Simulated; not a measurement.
# Cd2PrAu2Lu2, a composed functional +U: a self-consistent calculation at fixed positions

Program: an electronic-structure code (development build), plane waves with its own PAW datasets. The cell is a stack of two films. It was generated, and needn't be a real material.

## Input

Lengths are in Å, energies in eV and positions fractional. Keys for the starting density, mixing and convergence are left out.

```yaml
crystal:
  lattice:
    - [5.087503, 0.020212, 0.009566]
    - [0.014047, 3.532368, 0.003809]
    - [0.018216, 0.010437, 9.63607]
  atoms:
    - { symbol: Cd, position: [0.272234, 0.906739, 0.227502] }
    - { symbol: Cd, position: [0.843342, 0.039856, 0.358813] }
    - { symbol: Pr, position: [0.779717, 0.409581, 0.085389], spin: 2.0 }
    - { symbol: Au, position: [0.28103, 0.866625, 0.612227] }
    - { symbol: Au, position: [0.84117, 0.802431, 0.860475] }
    - { symbol: Lu, position: [0.840969, 0.347666, 0.590204] }
    - { symbol: Lu, position: [0.352176, 0.380844, 0.838504] }
kpoints:
  mp_grid: { grid: [4, 5, 2], shift: [0.5, 0.5, 0.0] }
magnetization:
  spin_polarized: true
scf:
  occupations: { method: fermi_dirac }
hamiltonian:
  pseudopotentials: { kind: paw }
  xc: { exchange: { rpbe: 0.67, b88: 0.33 }, correlation: pbe }
  hubbard:
    sites: [{ species: Pr, l: f, u_eff: 2.8 }]
    projectors: all-electron-ortho-atomic
basis:
  ecutwfc: 420
```

## Result

- Free energy: -79331.2955 eV per cell, -11333.0422 eV per atom (its zero depends on the PAW datasets)
- Energy extrapolated to zero smearing: -79331.2114 eV per cell
- Valence electrons: 141
- k-points at the start of the run: 20
- Spin: collinear
- Total spin moment of the cell: about 2.5 μB

Electrons near each atom are the smooth valence density's integral over a sphere (radii in Å: Cd 1.40, Pr 1.40, Au 1.40, Lu 1.40). The spheres may overlap, only waves up to 11 Å⁻¹ are summed, and the values aren't ionic charges. The spin moments are the program's own, from other spheres that don't overlap.

| Atom | Electrons | Spin moment, μB |
|---|---|---|
| Cd 1 | 18.76 | 0.01 |
| Cd 2 | 19.01 | 0.01 |
| Pr 3 | 10.60 | 2.04 |
| Au 4 | 17.90 | 0.00 |
| Au 5 | 18.04 | 0.01 |
| Lu 6 | 22.96 | 0.01 |
| Lu 7 | 22.88 | 0.01 |

Eigenvalues of the Hubbard occupation matrices (spin up; spin down):

- Pr 3 4f: 0.01 0.01 0.03 0.04 0.06 0.99 0.99; 0.01 0.01 0.01 0.01 0.02 0.02 0.02

Long-wave Fourier components of the smooth valence density, as its integral over the cell times exp(-iG·r), in electrons:

| h k l | d, Å | Re | Im |
|---|---|---|---|
| 0 0 1 | 9.636 | -8.99 | 18.8 |
| 1 0 0 | 5.087 | 13.2 | 5.10 |
| 0 0 2 | 4.818 | -16.1 | 3.66 |
| 1 0 1 | 4.506 | -9.76 | -13.2 |
| 1 0 -1 | 4.492 | -16.4 | -1.82 |
| 0 1 0 | 3.532 | 9.78 | -4.62 |
| 1 0 2 | 3.505 | 1.91 | 21.9 |
| 1 0 -2 | 3.492 | 14.9 | 26.0 |
| 0 1 1 | 3.319 | -7.41 | -21.1 |
| 0 1 -1 | 3.314 | -20.0 | 35.0 |
| 0 0 3 | 3.212 | -13.3 | 36.2 |
| 1 1 0 | 2.912 | 21.7 | -7.09 |
| 1 -1 0 | 2.891 | -7.03 | -7.49 |
| 0 1 2 | 2.852 | -14.6 | -1.93 |

This state isn't known to be the ground state. An open f shell has many self-consistent states, and a run often ends in a higher one.
